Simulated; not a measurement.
# Si2Cu2Lu2, PBE: a self-consistent calculation at fixed positions

Program: an electronic-structure code (development build), plane waves with its own PAW datasets. The cell matches entry 1542222 of the Crystallography Open Database, at 1.032 times its volume per atom.

## Input

Lengths are in Å, energies in eV and positions fractional. Keys for the starting density, mixing and convergence are left out.

```yaml
crystal:
  lattice:
    - [2.086721, 3.614302, 0.0]
    - [-2.086721, 3.614302, 0.0]
    - [0.0, 0.0, 7.114052]
  atoms:
    - { symbol: Si, position: [0.3333, 0.3334, 0.75] }
    - { symbol: Si, position: [0.6666, 0.6667, 0.25] }
    - { symbol: Cu, position: [0.3333, 0.3334, 0.25] }
    - { symbol: Cu, position: [0.6666, 0.6667, 0.75] }
    - { symbol: Lu, position: [0.0, 0.0, 0.0] }
    - { symbol: Lu, position: [0.0, 0.0, 0.5] }
kpoints:
  mp_grid: { grid: [5, 5, 3], shift: [0.0, 0.0, 0.5] }
magnetization:
  spin_polarized: false
scf:
  occupations: { method: fermi_dirac }
  lower_state_search: "off"
hamiltonian:
  pseudopotentials: { kind: paw }
  xc: pbe
basis:
  ecutwfc: 420
```

## Result

- Free energy: -43990.6135 eV per cell, -7331.7689 eV per atom (its zero depends on the PAW datasets)
- Energy extrapolated to zero smearing: -43990.5766 eV per cell
- Valence electrons: 96
- k-points at the start of the run: 18
- Spin: not polarised

Electrons near each atom are the smooth valence density's integral over a sphere (radii in Å: Si 1.40, Cu 1.40, Lu 1.40). The spheres may overlap, only waves up to 11 Å⁻¹ are summed, and the values aren't ionic charges.

| Atom | Electrons |
|---|---|
| Si 1 | 3.46 |
| Si 2 | 3.46 |
| Cu 3 | 18.81 |
| Cu 4 | 18.81 |
| Lu 5 | 22.84 |
| Lu 6 | 22.84 |

Long-wave Fourier components of the smooth valence density, as its integral over the cell times exp(-iG·r), in electrons:

| h k l | d, Å | Re | Im |
|---|---|---|---|
| 0 1 0 | 3.614 | 20.4 | 0.01 |
| 1 0 0 | 3.614 | 20.4 | -0.01 |
| 1 1 0 | 3.614 | 20.4 | 0.00 |
| 0 0 2 | 3.557 | 3.05 | 0.00 |
| 0 1 1 | 3.222 | -23.7 | 0.01 |
| 0 1 -1 | 3.222 | 23.7 | -0.01 |
| 1 0 1 | 3.222 | -23.7 | -0.01 |
| 1 0 -1 | 3.222 | 23.7 | 0.01 |
| 1 1 1 | 3.222 | 23.7 | 0.00 |
| 1 1 -1 | 3.222 | -23.7 | 0.00 |
| 0 1 2 | 2.535 | 44.6 | 0.00 |
| 0 1 -2 | 2.535 | 44.6 | 0.00 |
| 1 0 2 | 2.535 | 44.6 | 0.00 |
| 1 0 -2 | 2.535 | 44.6 | 0.00 |

This state isn't known to be the ground state.
